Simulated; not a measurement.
# Al2O5Cl2PdSr2, a composed functional +U: a self-consistent calculation at fixed positions

Program: an electronic-structure code (development build), plane waves with its own PAW datasets. The cell is a stack of two films. It was generated, and needn't be a real material.

## Input

Lengths are in Å, energies in eV and positions fractional. Keys for the starting density, mixing and convergence are left out.

```yaml
crystal:
  lattice:
    - [3.655506, -0.0616, -0.156096]
    - [-0.065372, 3.828357, -0.096047]
    - [-0.641982, -0.372225, 14.665793]
  atoms:
    - { symbol: Al, position: [0.834971, 0.601409, 0.29561] }
    - { symbol: Al, position: [0.310808, 0.143863, 0.213379] }
    - { symbol: O, position: [0.816718, 0.117547, 0.221329] }
    - { symbol: O, position: [0.332112, 0.626323, 0.277863] }
    - { symbol: Cl, position: [0.831456, 0.121163, 0.408743] }
    - { symbol: Cl, position: [0.355469, 0.654299, 0.109374] }
    - { symbol: Pd, position: [0.01673, 0.065194, 0.735076] }
    - { symbol: Sr, position: [0.513312, 0.555304, 0.601335] }
    - { symbol: Sr, position: [0.536321, 0.538339, 0.865432] }
    - { symbol: O, position: [0.058538, 0.051172, 0.872448] }
    - { symbol: O, position: [0.017263, 0.05083, 0.591603] }
    - { symbol: O, position: [0.045504, 0.543411, 0.74106] }
kpoints:
  mp_grid: { grid: [5, 5, 2], shift: [0.0, 0.0, 0.5] }
magnetization:
  spin_polarized: true
scf:
  occupations: { method: fermi_dirac, width: 0.1412 }
hamiltonian:
  pseudopotentials: { kind: paw }
  xc: { exchange: { rpw86: 0.23, rpbe: 0.77 }, correlation: lyp }
  hubbard:
    projectors: all-electron-ortho-atomic
    sites: [{ species: Pd, l: d, u_eff: 2.04 }]
basis:
  ecutwfc: 420
```

## Result

- Free energy: -20225.4190 eV per cell, -1685.4516 eV per atom (its zero depends on the PAW datasets)
- Energy extrapolated to zero smearing: -20225.3740 eV per cell
- Valence electrons: 88
- k-points at the start of the run: 25
- Spin: collinear, with every site's spin moment under 0.01 μB

Electrons near each atom are the smooth valence density's integral over a sphere (radii in Å: Al 1.40, O 0.95, Cl 1.28, Pd 1.40, Sr 1.40). The spheres may overlap, only waves up to 11 Å⁻¹ are summed, and the values aren't ionic charges.

| Atom | Electrons |
|---|---|
| Al 1 | 2.76 |
| Al 2 | 2.97 |
| O 3 | 5.84 |
| O 4 | 5.86 |
| Cl 5 | 6.25 |
| Cl 6 | 6.30 |
| Pd 7 | 17.92 |
| Sr 8 | 8.05 |
| Sr 9 | 8.08 |
| O 10 | 5.63 |
| O 11 | 5.61 |
| O 12 | 5.82 |

Eigenvalues of the Hubbard occupation matrices (spin up; spin down):

- Pd 7 4d: 0.51 0.94 0.97 0.98 0.99; 0.51 0.94 0.97 0.98 0.99

Long-wave Fourier components of the smooth valence density, as its integral over the cell times exp(-iG·r), in electrons:

| h k l | d, Å | Re | Im |
|---|---|---|---|
| 0 0 1 | 14.610 | -4.74 | 18.9 |
| 0 0 2 | 7.305 | -29.0 | -3.23 |
| 0 0 3 | 4.870 | -3.28 | 1.37 |
| 0 1 0 | 3.823 | 6.87 | -3.23 |
| 0 1 -1 | 3.747 | -8.59 | -1.83 |
| 0 0 4 | 3.652 | -0.49 | -1.18 |
| 0 1 1 | 3.651 | 0.38 | 9.75 |
| 1 0 0 | 3.643 | 15.6 | -2.87 |
| 1 0 -1 | 3.610 | -7.96 | -22.0 |
| 1 0 1 | 3.465 | -1.44 | 12.4 |
| 0 1 -2 | 3.463 | -8.24 | 2.33 |
| 1 0 -2 | 3.381 | -11.3 | 2.88 |
| 0 1 2 | 3.316 | -1.97 | 3.32 |
| 1 0 2 | 3.152 | -17.7 | 2.97 |

This state isn't known to be the ground state.
